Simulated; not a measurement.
# In5YbIr, PBE: a self-consistent calculation at fixed positions

Program: an electronic-structure code (development build), plane waves with its own PAW datasets. The cell is a known structure type with other elements put in, then strained and with its atoms displaced. It was generated, and needn't be a real material.

## Input

Lengths are in Å, energies in eV and positions fractional. Keys for the starting density, mixing and convergence are left out.

```yaml
crystal:
  lattice:
    - [4.510218, 0.028719, 0.076266]
    - [0.028719, 4.473008, 0.101516]
    - [0.123514, 0.164406, 7.119918]
  atoms:
    - { symbol: In, position: [0.41873, 0.537044, 0.993644] }
    - { symbol: Yb, position: [0.002184, 0.981203, 0.978123] }
    - { symbol: Ir, position: [0.001719, 0.061085, 0.49947] }
    - { symbol: In, position: [0.574965, 0.952658, 0.299362] }
    - { symbol: In, position: [0.004393, 0.528683, 0.266426] }
    - { symbol: In, position: [0.51927, 0.005474, 0.711161] }
    - { symbol: In, position: [0.027581, 0.578373, 0.700828] }
kpoints:
  mp_grid: { grid: [4, 4, 3], shift: [0.0, 0.5, 0.5] }
magnetization:
  spin_polarized: false
scf:
  occupations: { method: fermi_dirac }
  lower_state_search: "off"
hamiltonian:
  pseudopotentials: { kind: paw }
  xc: pbe
basis:
  ecutwfc: 420
```

## Result

- Free energy: -53718.6481 eV per cell, -7674.0926 eV per atom (its zero depends on the PAW datasets)
- Energy extrapolated to zero smearing: -53718.5857 eV per cell
- Valence electrons: 106
- k-points at the start of the run: 24
- Spin: not polarised

Electrons near each atom are the smooth valence density's integral over a sphere (radii in Å: In 1.40, Yb 1.40, Ir 1.40). The spheres may overlap, only waves up to 11 Å⁻¹ are summed, and the values aren't ionic charges.

| Atom | Electrons |
|---|---|
| In 1 | 11.75 |
| Yb 2 | 22.37 |
| Ir 3 | 16.20 |
| In 4 | 11.70 |
| In 5 | 11.76 |
| In 6 | 11.73 |
| In 7 | 11.78 |

Long-wave Fourier components of the smooth valence density, as the integral over the cell of the density times exp(-iG·r), in electrons:

| h k l | d, Å | Re | Im |
|---|---|---|---|
| 0 0 1 | 7.111 | 7.02 | 3.17 |
| 1 0 0 | 4.508 | 25.6 | -1.56 |
| 0 1 0 | 4.469 | 23.3 | 8.63 |
| 1 0 1 | 3.867 | 3.59 | -4.98 |
| 0 1 1 | 3.864 | -3.41 | 10.8 |
| 1 0 -1 | 3.751 | -4.87 | -6.19 |
| 0 1 -1 | 3.709 | -3.11 | 2.70 |
| 0 0 2 | 3.556 | 7.45 | 3.43 |
| 1 1 0 | 3.192 | 4.58 | 9.15 |
| 1 -1 0 | 3.156 | 3.45 | 9.35 |
| 1 1 1 | 2.976 | 17.6 | 9.35 |
| 1 -1 -1 | 2.893 | 12.9 | -2.44 |
| 1 -1 1 | 2.875 | 23.7 | -0.72 |
| 1 1 -1 | 2.853 | 23.1 | 1.21 |

This state isn't known to be the ground state.
